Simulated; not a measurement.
# LuPb2, PBE: a self-consistent calculation at fixed positions

Program: an electronic-structure code (development build), plane waves with its own PAW datasets. The cell is strained, with displaced atoms. It was generated, and needn't be a real material.

## Input

Lengths are in Å, energies in eV and positions fractional. Keys for the starting density, mixing and convergence are left out.

```yaml
crystal:
  lattice:
    - [0.040863, 3.701812, -0.137106]
    - [3.491219, 0.040863, -0.002518]
    - [1.770498, 2.114023, -6.648984]
  atoms:
    - { symbol: Lu, position: [0.986092, 0.091346, 0.975039] }
    - { symbol: Pb, position: [0.30353, 0.357365, 0.381852] }
    - { symbol: Pb, position: [0.573465, 0.741278, 0.715701] }
kpoints:
  mp_grid: { grid: [5, 5, 3], shift: [0.0, 0.5, 0.5] }
magnetization:
  spin_polarized: false
scf:
  occupations: { method: fermi_dirac }
  lower_state_search: "off"
hamiltonian:
  pseudopotentials: { kind: paw }
  xc: pbe
basis:
  ecutwfc: 420
```

## Result

- Free energy: -38544.9825 eV per cell, -12848.3275 eV per atom (its zero depends on the PAW datasets)
- Energy extrapolated to zero smearing: -38544.9444 eV per cell
- Valence electrons: 53
- k-points at the start of the run: 38
- Spin: not polarised

Electrons near each atom are the smooth valence density's integral over a sphere (radii in Å: Lu 1.40, Pb 1.40). The spheres may overlap, only waves up to 11 Å⁻¹ are summed, and the values aren't ionic charges.

| Atom | Electrons |
|---|---|
| Lu 1 | 22.88 |
| Pb 2 | 11.99 |
| Pb 3 | 12.19 |

Long-wave Fourier components of the smooth valence density, as its integral over the cell times exp(-iG·r), in electrons:

| h k l | d, Å | Re | Im |
|---|---|---|---|
| 0 0 1 | 6.566 | 11.0 | 7.18 |
| 1 0 1 | 3.626 | 12.6 | 4.08 |
| 1 0 0 | 3.489 | 7.89 | -2.70 |
| 0 1 1 | 3.373 | 7.99 | -1.26 |
| 0 1 0 | 3.373 | 9.60 | -8.04 |
| 0 0 2 | 3.283 | 10.4 | 10.4 |
| 1 0 2 | 2.932 | 29.5 | 3.43 |
| 0 1 2 | 2.729 | 23.6 | -14.7 |
| 0 1 -1 | 2.729 | 25.3 | -10.9 |
| 1 0 -1 | 2.725 | 26.1 | 7.21 |
| 1 1 1 | 2.566 | 26.7 | -7.81 |
| 1 -1 0 | 2.509 | 20.6 | 16.6 |
| 1 1 2 | 2.433 | 9.35 | 0.57 |
| 1 -1 1 | 2.384 | 2.01 | 7.38 |

This state isn't known to be the ground state.
